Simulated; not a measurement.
# Tm2Ga6, PBE: a self-consistent calculation at fixed positions

Program: an electronic-structure code (development build), plane waves with its own PAW datasets. The cell matches entry 1522288 of the Crystallography Open Database, at 1.041 times its volume per atom.

## Input

Lengths are in Å, energies in eV and positions fractional. Keys for the starting density, mixing and convergence are left out.

```yaml
crystal:
  lattice:
    - [4.24475986, 0.0, 0.0]
    - [0.0, 4.24475986, 0.0]
    - [0.0, 0.0, 8.48951973]
  atoms:
    - { symbol: Tm, position: [0.0, 0.0, 0.0], spin: 2.0 }
    - { symbol: Tm, position: [0.0, 0.0, 0.5], spin: -2.0 }
    - { symbol: Ga, position: [0.0, 0.5, 0.25] }
    - { symbol: Ga, position: [0.0, 0.5, 0.75] }
    - { symbol: Ga, position: [0.5, 0.0, 0.25] }
    - { symbol: Ga, position: [0.5, 0.0, 0.75] }
    - { symbol: Ga, position: [0.5, 0.5, 0.0] }
    - { symbol: Ga, position: [0.5, 0.5, 0.5] }
kpoints:
  mp_grid: { grid: [4, 4, 2], shift: [0.5, 0.5, 0.5] }
magnetization:
  spin_polarized: true
scf:
  occupations: { method: cold, width: 0.018 }
hamiltonian:
  pseudopotentials: { kind: paw }
  xc: pbe
basis:
  ecutwfc: 420
```

## Result

- Free energy: -48524.8104 eV per cell, -6065.6013 eV per atom (its zero depends on the PAW datasets)
- Energy extrapolated to zero smearing: -48524.8108 eV per cell
- Valence electrons: 124
- k-points at the start of the run: 16 (the crystal's symmetry wasn't imposed)
- Spin: collinear
- Total spin moment of the cell: about 0.0 μB

Electrons near each atom are the smooth valence density's integral over a sphere (radii in Å: Tm 1.40, Ga 1.40). The spheres may overlap, only waves up to 11 Å⁻¹ are summed, and the values aren't ionic charges. The spin moments are the program's own, from other spheres that don't overlap.

| Atom | Electrons | Spin moment, μB |
|---|---|---|
| Tm 1 | 20.91 | 1.30 |
| Tm 2 | 20.91 | -1.30 |
| Ga 3 | 11.88 | 0.00 |
| Ga 4 | 11.88 | 0.00 |
| Ga 5 | 11.88 | 0.00 |
| Ga 6 | 11.88 | 0.00 |
| Ga 7 | 11.88 | -0.01 |
| Ga 8 | 11.88 | 0.01 |

Long-wave Fourier components of the smooth valence density, as its integral over the cell times exp(-iG·r), in electrons:

| h k l | d, Å | Re | Im |
|---|---|---|---|
| 0 0 2 | 4.245 | 16.0 | 0.00 |
| 0 1 0 | 4.245 | 16.0 | 0.00 |
| 1 0 0 | 4.245 | 16.0 | 0.00 |
| 0 1 2 | 3.002 | 13.2 | 0.00 |
| 0 1 -2 | 3.002 | 13.2 | 0.00 |
| 1 0 2 | 3.002 | 13.2 | 0.00 |
| 1 0 -2 | 3.002 | 13.2 | 0.00 |
| 1 1 0 | 3.002 | 13.2 | 0.00 |
| 1 -1 0 | 3.002 | 13.2 | 0.00 |
| 1 1 2 | 2.451 | 75.5 | 0.00 |
| 1 1 -2 | 2.451 | 75.4 | 0.00 |
| 1 -1 2 | 2.451 | 75.5 | 0.00 |
| 1 -1 -2 | 2.451 | 75.5 | 0.00 |
| 0 0 4 | 2.122 | 67.9 | 0.00 |

This state isn't known to be the ground state. An open f shell has many self-consistent states, and a run often ends in a higher one.
